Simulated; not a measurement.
# Mn2VGa, r2SCAN: a self-consistent calculation at fixed positions

Program: an electronic-structure code (development build), plane waves with its own PAW datasets. The cell matches entry 1523348 of the Crystallography Open Database, at 0.996 times its volume per atom.

## Input

Lengths are in Å, energies in eV and positions fractional. Keys for the starting density, mixing and convergence are left out.

```yaml
crystal:
  lattice:
    - [0.0, 3.043486, 3.043486]
    - [3.043486, 0.0, 3.043486]
    - [3.043486, 3.043486, 0.0]
  atoms:
    - { symbol: Mn, position: [0.25, 0.25, 0.25] }
    - { symbol: Mn, position: [0.75, 0.75, 0.75] }
    - { symbol: V, position: [0.5, 0.5, 0.5] }
    - { symbol: Ga, position: [0.0, 0.0, 0.0] }
kpoints:
  mp_grid: { grid: [5, 5, 5], shift: [0.0, 0.0, 0.0] }
magnetization:
  spin_polarized: false
scf:
  occupations: { method: fermi_dirac }
  lower_state_search: "off"
hamiltonian:
  pseudopotentials: { kind: paw }
  xc: r2scan
basis:
  ecutwfc: 500
```

## Result

- Free energy: -14514.4193 eV per cell, -3628.6048 eV per atom (its zero depends on the PAW datasets)
- Energy extrapolated to zero smearing: -14514.3313 eV per cell
- Valence electrons: 56
- k-points at the start of the run: 10
- Spin: not polarised

Electrons near each atom are the smooth valence density's integral over a sphere (radii in Å: Mn 1.40, V 1.40, Ga 1.40). The spheres may overlap, only waves up to 11 Å⁻¹ are summed, and the values aren't ionic charges.

| Atom | Electrons |
|---|---|
| Mn 1 | 14.59 |
| Mn 2 | 14.59 |
| V 3 | 12.16 |
| Ga 4 | 12.26 |

Long-wave Fourier components of the smooth valence density, as the integral over the cell of the density times exp(-iG·r), in electrons:

| h k l | d, Å | Re | Im |
|---|---|---|---|
| 0 0 1 | 3.514 | 0.63 | 0.00 |
| 0 1 0 | 3.514 | 0.63 | 0.00 |
| 1 0 0 | 3.514 | 0.63 | 0.00 |
| 1 1 1 | 3.514 | 0.63 | 0.00 |
| 0 1 1 | 3.043 | -3.46 | 0.00 |
| 1 0 1 | 3.043 | -3.46 | 0.00 |
| 1 1 0 | 3.043 | -3.46 | 0.00 |
| 0 1 -1 | 2.152 | 29.4 | 0.00 |
| 1 0 -1 | 2.152 | 29.4 | 0.00 |
| 1 1 2 | 2.152 | 29.4 | 0.00 |
| 1 2 1 | 2.152 | 29.4 | 0.00 |
| 1 -1 0 | 2.152 | 29.4 | 0.00 |
| 2 1 1 | 2.152 | 29.4 | 0.00 |
| 0 1 2 | 1.835 | 1.43 | 0.00 |

This state isn't known to be the ground state. Spin polarisation was switched off, and a magnetic state may lie much lower.
